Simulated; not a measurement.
# O8Ti2Lu2, a composed functional: a self-consistent calculation at fixed positions

Program: an electronic-structure code (development build), plane waves with its own PAW datasets. The cell is a known structure type with other elements put in, at an estimated volume. It was generated, and needn't be a real material.

## Input

Lengths are in Å, energies in eV and positions fractional. Keys for the starting density, mixing and convergence are left out.

```yaml
crystal:
  lattice:
    - [5.223156, 0.0, 0.0]
    - [0.0, 5.406564, 0.0]
    - [-0.534427, 0.0, 5.01735]
  atoms:
    - { symbol: O, position: [0.0995, 0.0844, 0.2505] }
    - { symbol: O, position: [0.4005, 0.0844, 0.7495] }
    - { symbol: O, position: [0.9005, 0.9156, 0.7495] }
    - { symbol: O, position: [0.5995, 0.9156, 0.2505] }
    - { symbol: O, position: [0.5018, 0.433, 0.2704] }
    - { symbol: O, position: [0.9982, 0.433, 0.7296] }
    - { symbol: O, position: [0.4982, 0.567, 0.7296] }
    - { symbol: O, position: [0.0018, 0.567, 0.2704] }
    - { symbol: Ti, position: [0.25, 0.3038, 0.0] }
    - { symbol: Ti, position: [0.75, 0.6962, 0.0] }
    - { symbol: Lu, position: [0.25, 0.7681, 0.5] }
    - { symbol: Lu, position: [0.75, 0.2319, 0.5] }
kpoints:
  mp_grid: { grid: [4, 4, 4], shift: [0.0, 0.0, 0.5] }
magnetization:
  spin_polarized: false
scf:
  occupations: { method: fermi_dirac }
  lower_state_search: "off"
hamiltonian:
  pseudopotentials: { kind: paw }
  xc:
    exchange: { pbe: { weight: 1.0, kappa: 0.895, mu: 0.218 } }
    correlation: pbesol
basis:
  ecutwfc: 420
```

## Result

- Free energy: -39064.7168 eV per cell, -3255.3931 eV per atom (its zero depends on the PAW datasets)
- Energy extrapolated to zero smearing: -39064.5649 eV per cell
- Valence electrons: 122
- k-points at the start of the run: 24
- Spin: not polarised

Electrons near each atom are the smooth valence density's integral over a sphere (radii in Å: O 0.95, Ti 1.40, Lu 1.40). The spheres may overlap, only waves up to 11 Å⁻¹ are summed, and the values aren't ionic charges.

| Atom | Electrons |
|---|---|
| O 1 | 5.61 |
| O 2 | 5.61 |
| O 3 | 5.61 |
| O 4 | 5.61 |
| O 5 | 5.76 |
| O 6 | 5.76 |
| O 7 | 5.76 |
| O 8 | 5.76 |
| Ti 9 | 11.52 |
| Ti 10 | 11.52 |
| Lu 11 | 23.41 |
| Lu 12 | 23.41 |

Long-wave Fourier components of the smooth valence density, as its integral over the cell times exp(-iG·r), in electrons:

| h k l | d, Å | Re | Im |
|---|---|---|---|
| 0 1 0 | 5.407 | -2.67 | 0.00 |
| 0 0 1 | 5.017 | -26.3 | 0.00 |
| 1 1 0 | 3.745 | 16.6 | 0.00 |
| 1 -1 0 | 3.745 | -16.6 | 0.00 |
| 0 1 1 | 3.678 | -7.44 | 0.00 |
| 0 1 -1 | 3.678 | -7.44 | 0.00 |
| 1 1 -1 | 3.118 | -48.9 | 0.00 |
| 1 -1 -1 | 3.118 | 48.9 | 0.00 |
| 1 1 1 | 2.897 | -46.6 | 0.00 |
| 1 -1 1 | 2.897 | 46.6 | 0.00 |
| 0 2 0 | 2.703 | -22.5 | 0.00 |
| 2 0 0 | 2.597 | -22.8 | 0.00 |
| 0 0 2 | 2.509 | 12.0 | 0.00 |
| 2 0 -1 | 2.413 | 30.8 | 0.00 |

This state isn't known to be the ground state.
